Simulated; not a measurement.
# O2LiFe, a composed functional: a self-consistent calculation at fixed positions

Program: an electronic-structure code (development build), plane waves with its own PAW datasets. The cell is a known structure type with other elements put in, at an estimated volume. It was generated, and needn't be a real material.

## Input

Lengths are in Å, energies in eV and positions fractional. Keys for the starting density, mixing and convergence are left out.

```yaml
crystal:
  lattice:
    - [2.915187, 0.0, 0.0]
    - [-1.457593, 2.524626, 0.0]
    - [0.0, -1.683081, 4.833894]
  atoms:
    - { symbol: O, position: [0.2416, 0.4832, 0.7248], spin: 0.0 }
    - { symbol: O, position: [0.7584, 0.5168, 0.2752], spin: 0.0 }
    - { symbol: Li, position: [0.0, 0.0, 0.0], spin: 0.0 }
    - { symbol: Fe, position: [0.5, 0.0, 0.5], spin: 4.0 }
kpoints:
  mp_grid: { grid: [7, 7, 4], shift: [0, 0, 0] }
magnetization:
  spin_polarized: true
scf:
  occupations: { method: fermi_dirac, width: 0.0355 }
hamiltonian:
  pseudopotentials: { kind: paw }
  xc: { exchange: pbe, correlation: pbe, exx: { coeff: 0.441 } }
basis:
  ecutwfc: 420
```

## Result

- Free energy: -5821.5776 eV per cell, -1455.3944 eV per atom (its zero depends on the PAW datasets)
- Energy extrapolated to zero smearing: -5821.5776 eV per cell
- Valence electrons: 31
- k-points at the start of the run: 60
- Spin: collinear
- Total spin moment of the cell: about 5.0 μB

Electrons near each atom are the smooth valence density's integral over a sphere (radii in Å: O 0.95, Li 1.40, Fe 1.40). The spheres may overlap, only waves up to 11 Å⁻¹ are summed, and the values aren't ionic charges. The spin moments are the program's own, from other spheres that don't overlap.

| Atom | Electrons | Spin moment, μB |
|---|---|---|
| O 1 | 5.83 | 0.28 |
| O 2 | 5.83 | 0.28 |
| Li 3 | 3.26 | 0.01 |
| Fe 4 | 15.96 | 4.16 |

Long-wave Fourier components of the smooth valence density, as its integral over the cell times exp(-iG·r), in electrons:

| h k l | d, Å | Re | Im |
|---|---|---|---|
| 0 0 1 | 4.834 | -12.9 | 0.00 |
| 0 1 -1 | 2.487 | -7.78 | 0.00 |
| 1 -1 0 | 2.487 | -7.78 | 0.00 |
| 1 0 0 | 2.487 | -7.78 | 0.00 |
| 0 0 2 | 2.417 | 4.10 | 0.00 |
| 1 -1 1 | 2.384 | 3.71 | 0.00 |
| 0 1 0 | 2.384 | 3.71 | 0.00 |
| 1 0 -1 | 2.384 | 3.71 | 0.00 |
| 0 1 -2 | 2.072 | 16.4 | 0.00 |
| 1 -1 -1 | 2.072 | 16.4 | 0.00 |
| 1 0 1 | 2.072 | 16.4 | 0.00 |
| 0 1 1 | 1.904 | -4.99 | 0.00 |
| 1 -1 2 | 1.904 | -4.99 | 0.00 |
| 1 0 -2 | 1.904 | -4.99 | 0.00 |

This state isn't known to be the ground state.
